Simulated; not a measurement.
# SnScNi2, a composed functional: a self-consistent calculation at fixed positions

Program: an electronic-structure code (development build), plane waves with its own PAW datasets. The cell is a slab in vacuum. It was generated, and needn't be a real material.

## Input

Lengths are in Å, energies in eV and positions fractional. Keys for the starting density, mixing and convergence are left out.

```yaml
crystal:
  lattice:
    - [4.40861, 0.0, 0.0]
    - [-2.190383, 3.941762, 0.0]
    - [0.0, 0.0, 19.7569595]
  atoms:
    - { symbol: Sn, position: [0.77349, 0.202831, 0.5358016] }
    - { symbol: Sc, position: [0.458901, 0.512369, 0.43022814] }
    - { symbol: Ni, position: [0.452447, 0.558026, 0.56977186] }
    - { symbol: Ni, position: [0.120564, 0.886571, 0.47542561] }
kpoints:
  mp_grid: { grid: [5, 5, 1], shift: [0.0, 0.5, 0.0] }
magnetization:
  spin_polarized: false
scf:
  occupations: { method: gaussian, width: 0.0131 }
  lower_state_search: "off"
hamiltonian:
  pseudopotentials: { kind: paw }
  xc:
    exchange: { pbe: { weight: 1.0, kappa: 0.879, mu: 0.251 } }
    correlation: lyp
efield:
  axis: 3
  dipole_correction: true
basis:
  ecutwfc: 420
```

## Result

- Free energy: -19901.0372 eV per cell, -4975.2593 eV per atom (its zero depends on the PAW datasets)
- Energy extrapolated to zero smearing: -19901.0367 eV per cell
- Valence electrons: 61
- k-points at the start of the run: 13
- Spin: not polarised

Electrons near each atom are the smooth valence density's integral over a sphere (radii in Å: Sn 1.40, Sc 1.40, Ni 1.38). The spheres may overlap, only waves up to 11 Å⁻¹ are summed, and the values aren't ionic charges.

| Atom | Electrons |
|---|---|
| Sn 1 | 12.25 |
| Sc 2 | 9.41 |
| Ni 3 | 17.33 |
| Ni 4 | 17.44 |

Long-wave Fourier components of the smooth valence density, as its integral over the cell times exp(-iG·r), in electrons:

| h k l | d, Å | Re | Im |
|---|---|---|---|
| 0 0 1 | 19.757 | -57.1 | 3.36 |
| 0 0 2 | 9.879 | 46.3 | -5.96 |
| 0 0 3 | 6.586 | -31.5 | 7.15 |
| 0 0 4 | 4.939 | 15.7 | -6.59 |
| 0 0 5 | 3.951 | -1.92 | 4.32 |
| 0 1 0 | 3.942 | -7.19 | 6.49 |
| 0 1 1 | 3.866 | 6.98 | -10.0 |
| 0 1 -1 | 3.866 | 3.76 | -2.04 |
| 1 0 0 | 3.854 | -9.09 | -7.07 |
| 1 -1 0 | 3.842 | 11.6 | 0.80 |
| 1 0 1 | 3.782 | 4.55 | 2.13 |
| 1 0 -1 | 3.782 | 9.89 | 11.1 |
| 1 -1 1 | 3.771 | -16.1 | 0.12 |
| 1 -1 -1 | 3.771 | -3.84 | 0.32 |

This state isn't known to be the ground state.
